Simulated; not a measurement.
# Sc2Sr2Cu2S6, PBE: a self-consistent calculation at fixed positions

Program: an electronic-structure code (development build), plane waves with its own PAW datasets. The cell is a known structure type with other elements put in, at an estimated volume. It was generated, and needn't be a real material.

## Input

Lengths are in Å, energies in eV and positions fractional. Keys for the starting density, mixing and convergence are left out.

```yaml
crystal:
  lattice:
    - [3.924172, 0.0, 0.0]
    - [1.962086, -6.496942, 0.0]
    - [0.0, 0.0, -10.054246]
  atoms:
    - { symbol: Sc, position: [0.0, 0.0, 0.0] }
    - { symbol: Sc, position: [0.0, 0.0, 0.5] }
    - { symbol: Sr, position: [0.74784, 0.50432, 0.75] }
    - { symbol: Sr, position: [0.25216, 0.49568, 0.25] }
    - { symbol: Cu, position: [0.47066, 0.05868, 0.75] }
    - { symbol: Cu, position: [0.52934, 0.94132, 0.25] }
    - { symbol: S, position: [0.36458, 0.27084, 0.9363] }
    - { symbol: S, position: [0.63542, 0.72916, 0.4363] }
    - { symbol: S, position: [0.63542, 0.72916, 0.0637] }
    - { symbol: S, position: [0.36458, 0.27084, 0.5637] }
    - { symbol: S, position: [0.0758, 0.8484, 0.75] }
    - { symbol: S, position: [0.9242, 0.1516, 0.25] }
kpoints:
  mp_grid: { grid: [5, 3, 2], shift: [0.5, 0.5, 0.0] }
magnetization:
  spin_polarized: false
scf:
  occupations: { method: fermi_dirac }
  lower_state_search: "off"
hamiltonian:
  pseudopotentials: { kind: paw }
  xc: pbe
basis:
  ecutwfc: 420
```

## Result

- Free energy: -30042.0419 eV per cell, -2503.5035 eV per atom (its zero depends on the PAW datasets)
- Energy extrapolated to zero smearing: -30042.0414 eV per cell
- Valence electrons: 116
- k-points at the start of the run: 16
- Spin: not polarised

Electrons near each atom are the smooth valence density's integral over a sphere (radii in Å: Sc 1.40, Sr 1.40, Cu 1.40, S 1.32). The spheres may overlap, only waves up to 11 Å⁻¹ are summed, and the values aren't ionic charges.

| Atom | Electrons |
|---|---|
| Sc 1 | 9.40 |
| Sc 2 | 9.40 |
| Sr 3 | 7.99 |
| Sr 4 | 7.99 |
| Cu 5 | 18.70 |
| Cu 6 | 18.70 |
| S 7 | 5.36 |
| S 8 | 5.36 |
| S 9 | 5.36 |
| S 10 | 5.36 |
| S 11 | 5.45 |
| S 12 | 5.45 |

Long-wave Fourier components of the smooth valence density, as its integral over the cell times exp(-iG·r), in electrons:

| h k l | d, Å | Re | Im |
|---|---|---|---|
| 0 1 0 | 6.497 | 39.1 | 0.00 |
| 0 1 1 | 5.457 | 11.7 | 0.00 |
| 0 1 -1 | 5.457 | -11.7 | 0.00 |
| 0 0 2 | 5.027 | -27.6 | 0.00 |
| 0 1 2 | 3.976 | -8.57 | 0.00 |
| 0 1 -2 | 3.976 | -8.57 | 0.00 |
| 1 0 0 | 3.757 | -19.8 | 0.00 |
| 1 1 0 | 3.757 | -19.8 | 0.00 |
| 1 0 1 | 3.519 | 1.88 | 0.00 |
| 1 0 -1 | 3.519 | -1.88 | 0.00 |
| 1 1 1 | 3.519 | -1.88 | 0.00 |
| 1 1 -1 | 3.519 | 1.88 | 0.00 |
| 0 2 0 | 3.248 | 31.9 | 0.00 |
| 0 2 1 | 3.091 | 13.9 | 0.00 |

This state isn't known to be the ground state.
